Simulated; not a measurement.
# Sm2N2, r2SCAN with spin-orbit coupling: a self-consistent calculation at fixed positions

Program: an electronic-structure code (development build), plane waves with its own PAW datasets. The cell is a known structure type with other elements put in, at an estimated volume. It was generated, and needn't be a real material.

## Input

Lengths are in Å, energies in eV and positions fractional. Keys for the starting density, mixing and convergence are left out.

```yaml
crystal:
  lattice:
    - [0.0, 2.487524, 2.487524]
    - [2.487524, 0.0, 2.487524]
    - [4.975048, 4.975048, 0.0]
  atoms:
    - { symbol: Sm, position: [0.0, 0.0, 0.0], spin: 5, spin_axis: [0.70711, 0.70711, 0.0] }
    - { symbol: Sm, position: [0.0, 0.0, 0.5], spin: 5, spin_axis: [0.70711, 0.70711, 0.0] }
    - { symbol: "N", position: [0.5, 0.5, 0.25] }
    - { symbol: "N", position: [0.5, 0.5, 0.75] }
kpoints:
  mp_grid: { grid: [6, 6, 3], shift: [0.0, 0.0, 0.0] }
magnetization:
  noncollinear: true
  spin_orbit: true
scf:
  occupations: { method: fermi_dirac }
hamiltonian:
  pseudopotentials: { kind: paw_fr }
  xc: r2scan
basis:
  ecutwfc: 500
```

## Result

- Free energy: -17256.8689 eV per cell, -4314.2172 eV per atom (its zero depends on the PAW datasets)
- Energy extrapolated to zero smearing: -17256.8452 eV per cell
- Valence electrons: 42
- k-points at the start of the run: 34
- Spin: spinor wavefunctions
- Total spin moment of the cell: about (7.0, 7.0, 0.0) μB

Electrons near each atom are the smooth valence density's integral over a sphere (radii in Å: Sm 1.40, N 1.02). The spheres may overlap, only waves up to 11 Å⁻¹ are summed, and the values aren't ionic charges. The spin moments are the program's own, under a smooth weight round each atom that overlaps its neighbours', so an atom can show some of a neighbour's spin and they needn't add up to the total.

| Atom | Electrons | Spin moment (x, y, z), μB |
|---|---|---|
| Sm 1 | 13.78 | 3.42, 3.42, 0.00 |
| Sm 2 | 13.78 | 3.42, 3.42, 0.00 |
| N 3 | 4.85 | -0.08, -0.08, 0.00 |
| N 4 | 4.85 | -0.08, -0.08, 0.00 |

Long-wave Fourier components of the smooth valence density, as its integral over the cell times exp(-iG·r), in electrons:

| h k l | d, Å | Re | Im |
|---|---|---|---|
| 0 0 2 | 2.872 | 9.78 | 0.00 |
| 0 1 0 | 2.872 | 9.77 | 0.00 |
| 1 0 0 | 2.872 | 9.77 | 0.00 |
| 1 1 2 | 2.872 | 9.78 | 0.00 |
| 0 1 2 | 2.487 | 20.0 | 0.00 |
| 1 0 2 | 2.487 | 20.0 | 0.00 |
| 1 1 0 | 2.487 | 20.0 | 0.00 |
| 0 1 -2 | 1.759 | 10.9 | 0.00 |
| 1 0 -2 | 1.759 | 10.9 | 0.00 |
| 1 1 4 | 1.759 | 10.8 | 0.00 |
| 1 -1 0 | 1.759 | 10.8 | 0.00 |
| 1 2 2 | 1.759 | 10.9 | 0.00 |
| 2 1 2 | 1.759 | 10.9 | 0.00 |
| 0 1 4 | 1.500 | 3.27 | 0.00 |

A later search on this cell and these settings reached a state 13 meV per atom lower, so the state above isn't the ground state. An open f shell has many self-consistent states, and a run often ends in a higher one.
